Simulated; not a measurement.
# Sb2Mn4O8Li2, PBE +U: a self-consistent calculation at fixed positions

Program: an electronic-structure code (development build), plane waves with its own PAW datasets. The cell is a known structure type with other elements put in, at an estimated volume. It was generated, and needn't be a real material.

## Input

Lengths are in Å, energies in eV and positions fractional. Keys for the starting density, mixing and convergence are left out.

```yaml
crystal:
  lattice:
    - [6.75859908, 0.0, 0.0]
    - [0.0, 6.75859908, 0.0]
    - [0.0, 0.0, 4.25971027]
  atoms:
    - { symbol: Sb, position: [0.25, 0.25, 0.4956] }
    - { symbol: Sb, position: [0.75, 0.75, 0.5044] }
    - { symbol: Mn, position: [0.0, 0.0, 0.0], spin: 4.5 }
    - { symbol: Mn, position: [0.5, 0.0, 0.0], spin: -4.5 }
    - { symbol: Mn, position: [0.5, 0.5, 0.0], spin: 4.5 }
    - { symbol: Mn, position: [0.0, 0.5, 0.0], spin: -4.5 }
    - { symbol: O, position: [0.25, 0.9778, 0.235] }
    - { symbol: O, position: [0.5222, 0.25, 0.235] }
    - { symbol: O, position: [0.25, 0.5222, 0.235] }
    - { symbol: O, position: [0.9778, 0.25, 0.235] }
    - { symbol: O, position: [0.75, 0.0222, 0.765] }
    - { symbol: O, position: [0.0222, 0.75, 0.765] }
    - { symbol: O, position: [0.75, 0.4778, 0.765] }
    - { symbol: O, position: [0.4778, 0.75, 0.765] }
    - { symbol: Li, position: [0.75, 0.25, 0.5] }
    - { symbol: Li, position: [0.25, 0.75, 0.5] }
kpoints:
  mp_grid: { grid: [3, 3, 4], shift: [0.5, 0.5, 0.0] }
magnetization:
  spin_polarized: true
scf:
  occupations: { method: fermi_dirac, width: 0.0117 }
hamiltonian:
  pseudopotentials: { kind: paw }
  xc: pbe
  hubbard:
    projectors: all-electron-ortho-atomic
    sites: [{ species: Mn, l: d, u: 7.07, j: 0.59 }]
basis:
  ecutwfc: 420
```

## Result

- Free energy: -33507.9614 eV per cell, -2094.2476 eV per atom (its zero depends on the PAW datasets)
- Energy extrapolated to zero smearing: -33507.9614 eV per cell
- Valence electrons: 144
- k-points at the start of the run: 12
- Spin: collinear
- Total spin moment of the cell: about 0.0 μB

Electrons near each atom are the smooth valence density's integral over a sphere (radii in Å: Sb 1.40, Mn 1.40, O 0.95, Li 1.40). The spheres may overlap, only waves up to 11 Å⁻¹ are summed, and the values aren't ionic charges. The spin moments are the program's own, from other spheres that don't overlap.

| Atom | Electrons | Spin moment, μB |
|---|---|---|
| Sb 1 | 13.19 | 0.00 |
| Sb 2 | 13.19 | 0.00 |
| Mn 3 | 14.74 | 3.90 |
| Mn 4 | 14.74 | -3.90 |
| Mn 5 | 14.74 | 3.90 |
| Mn 6 | 14.74 | -3.90 |
| O 7 | 5.76 | 0.00 |
| O 8 | 5.76 | 0.00 |
| O 9 | 5.76 | 0.00 |
| O 10 | 5.76 | 0.00 |
| O 11 | 5.76 | 0.00 |
| O 12 | 5.76 | 0.00 |
| O 13 | 5.76 | 0.00 |
| O 14 | 5.76 | 0.00 |
| Li 15 | 4.06 | 0.00 |
| Li 16 | 4.06 | 0.00 |

Long-wave Fourier components of the smooth valence density, as its integral over the cell times exp(-iG·r), in electrons:

| h k l | d, Å | Re | Im |
|---|---|---|---|
| 1 1 0 | 4.779 | -12.4 | 0.00 |
| 1 -1 0 | 4.779 | 12.4 | 0.00 |
| 0 0 1 | 4.260 | 25.8 | 0.00 |
| 0 1 1 | 3.604 | -17.6 | 0.00 |
| 0 1 -1 | 3.604 | 17.6 | 0.00 |
| 1 0 1 | 3.604 | -17.6 | 0.00 |
| 1 0 -1 | 3.604 | 17.6 | 0.00 |
| 0 2 0 | 3.379 | 19.8 | 0.00 |
| 2 0 0 | 3.379 | 19.8 | 0.00 |
| 1 1 1 | 3.180 | 14.8 | 0.00 |
| 1 1 -1 | 3.180 | 14.8 | 0.00 |
| 1 -1 1 | 3.180 | -14.8 | 0.00 |
| 1 -1 -1 | 3.180 | -14.8 | 0.00 |
| 0 2 1 | 2.647 | 57.5 | 0.00 |

This state isn't known to be the ground state.
